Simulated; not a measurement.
# As3Ca3N3, a composed functional: a self-consistent calculation at fixed positions

Program: an electronic-structure code (development build), plane waves with its own PAW datasets. The cell is a known structure type with other elements put in, at an estimated volume. It was generated, and needn't be a real material.

## Input

Lengths are in Å, energies in eV and positions fractional. Keys for the starting density, mixing and convergence are left out.

```yaml
crystal:
  lattice:
    - [6.795541, 0.0, 0.0]
    - [-3.39777, 5.885114, 0.0]
    - [0.0, 0.0, 4.027896]
  atoms:
    - { symbol: As, position: [0.2492, 0.0, 0.0] }
    - { symbol: As, position: [0.7508, 0.7508, 0.0] }
    - { symbol: As, position: [0.0, 0.2492, 0.0] }
    - { symbol: Ca, position: [0.5854, 0.0, 0.5] }
    - { symbol: Ca, position: [0.4146, 0.4146, 0.5] }
    - { symbol: Ca, position: [0.0, 0.5854, 0.5] }
    - { symbol: "N", position: [0.3333, 0.6667, 0.0] }
    - { symbol: "N", position: [0.6667, 0.3333, 0.0] }
    - { symbol: "N", position: [0.0, 0.0, 0.5] }
kpoints:
  mp_grid: { grid: [3, 3, 5], shift: [0.0, 0.0, 0.0] }
magnetization:
  spin_polarized: false
scf:
  occupations: { method: cold, width: 0.0246 }
  lower_state_search: "off"
hamiltonian:
  pseudopotentials: { kind: paw }
  xc: { exchange: b88, correlation: pbe }
basis:
  ecutwfc: 420
```

## Result

- Free energy: -21217.8721 eV per cell, -2357.5413 eV per atom (its zero depends on the PAW datasets)
- Energy extrapolated to zero smearing: -21217.8719 eV per cell
- Valence electrons: 90
- k-points at the start of the run: 12
- Spin: not polarised

Electrons near each atom are the smooth valence density's integral over a sphere (radii in Å: As 1.40, Ca 1.40, N 1.02). The spheres may overlap, only waves up to 11 Å⁻¹ are summed, and the values aren't ionic charges.

| Atom | Electrons |
|---|---|
| As 1 | 13.81 |
| As 2 | 13.81 |
| As 3 | 13.81 |
| Ca 4 | 8.45 |
| Ca 5 | 8.45 |
| Ca 6 | 8.45 |
| N 7 | 4.45 |
| N 8 | 4.45 |
| N 9 | 4.37 |

Long-wave Fourier components of the smooth valence density, as its integral over the cell times exp(-iG·r), in electrons:

| h k l | d, Å | Re | Im |
|---|---|---|---|
| 0 1 0 | 5.885 | 7.46 | 0.00 |
| 1 0 0 | 5.885 | 7.46 | 0.00 |
| 1 -1 0 | 5.885 | 7.46 | 0.00 |
| 0 0 1 | 4.028 | 18.7 | 0.00 |
| 1 1 0 | 3.398 | -7.26 | -9.76 |
| 1 -2 0 | 3.398 | -7.26 | -9.76 |
| 2 -1 0 | 3.398 | -7.26 | 9.76 |
| 0 1 1 | 3.324 | 7.76 | 0.00 |
| 0 1 -1 | 3.324 | 7.76 | 0.00 |
| 1 0 1 | 3.324 | 7.76 | 0.00 |
| 1 0 -1 | 3.324 | 7.76 | 0.00 |
| 1 -1 1 | 3.324 | 7.75 | 0.00 |
| 1 -1 -1 | 3.324 | 7.75 | 0.00 |
| 0 2 0 | 2.943 | 0.77 | 0.00 |

This state isn't known to be the ground state.
